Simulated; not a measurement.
# CuFeF2, PBEsol: a self-consistent calculation at fixed positions

Program: an electronic-structure code (development build), plane waves with its own PAW datasets. The cell is a known structure type with other elements put in, then strained and with its atoms displaced. It was generated, and needn't be a real material.

## Input

Lengths are in Å, energies in eV and positions fractional. Keys for the starting density, mixing and convergence are left out.

```yaml
crystal:
  lattice:
    - [0.835501, -3.017935, -0.054355]
    - [0.053049, 1.578867, -2.782725]
    - [5.703314, 3.034809, -0.057442]
  atoms:
    - { symbol: Cu, position: [0.090795, 0.047926, 0.003059], spin: 1, spin_axis: [0.88276, 0.46973, -0.00889] }
    - { symbol: Fe, position: [0.501825, 0.469684, 0.505222], spin: -4, spin_axis: [0.88276, 0.46973, -0.00889] }
    - { symbol: F, position: [0.075844, 0.826594, 0.327293] }
    - { symbol: F, position: [0.863208, 0.088035, 0.697714] }
kpoints:
  mp_grid: { grid: [6, 6, 3], shift: [0.5, 0.5, 0.0] }
magnetization:
  noncollinear: true
  spin_orbit: false
scf:
  occupations: { method: fermi_dirac }
hamiltonian:
  pseudopotentials: { kind: paw }
  xc: pbesol
basis:
  ecutwfc: 420
```

## Result

- Free energy: -12635.7286 eV per cell, -3158.9322 eV per atom (its zero depends on the PAW datasets)
- Energy extrapolated to zero smearing: -12635.6703 eV per cell
- Valence electrons: 49
- k-points at the start of the run: 54
- Spin: spinor wavefunctions
- Total spin moment of the cell: about (-3.1, -1.7, 0.0) μB

Electrons near each atom are the smooth valence density's integral over a sphere (radii in Å: Cu 1.40, Fe 1.40, F 0.96). The spheres may overlap, only waves up to 11 Å⁻¹ are summed, and the values aren't ionic charges. The spin moments are the program's own, under a smooth weight round each atom that overlaps its neighbours', so an atom can show some of a neighbour's spin and they needn't add up to the total.

| Atom | Electrons | Spin moment (x, y, z), μB |
|---|---|---|
| Cu 1 | 18.37 | 0.02, 0.01, 0.00 |
| Fe 2 | 15.26 | -2.83, -1.50, 0.03 |
| F 3 | 6.70 | -0.25, -0.13, 0.00 |
| F 4 | 6.69 | -0.21, -0.11, 0.00 |

Long-wave Fourier components of the smooth valence density, as its integral over the cell times exp(-iG·r), in electrons:

| h k l | d, Å | Re | Im |
|---|---|---|---|
| 0 0 1 | 6.205 | -1.99 | 0.54 |
| 0 0 2 | 3.103 | 18.9 | -0.15 |
| 0 1 0 | 2.802 | 9.55 | -4.36 |
| 1 0 0 | 2.768 | 8.89 | -5.87 |
| 0 1 1 | 2.744 | 27.9 | -1.91 |
| 1 -1 -1 | 2.671 | 11.8 | -1.59 |
| 1 0 -1 | 2.646 | 24.7 | -6.24 |
| 1 -1 0 | 2.596 | 24.0 | -5.75 |
| 1 0 1 | 2.424 | 12.5 | -8.64 |
| 0 1 -1 | 2.398 | 13.8 | -4.42 |
| 1 -1 -2 | 2.332 | 14.9 | -4.81 |
| 0 1 2 | 2.293 | -6.55 | -6.39 |
| 1 0 -2 | 2.198 | -6.75 | -9.66 |
| 1 -1 1 | 2.189 | -5.35 | -0.06 |

This state isn't known to be the ground state.
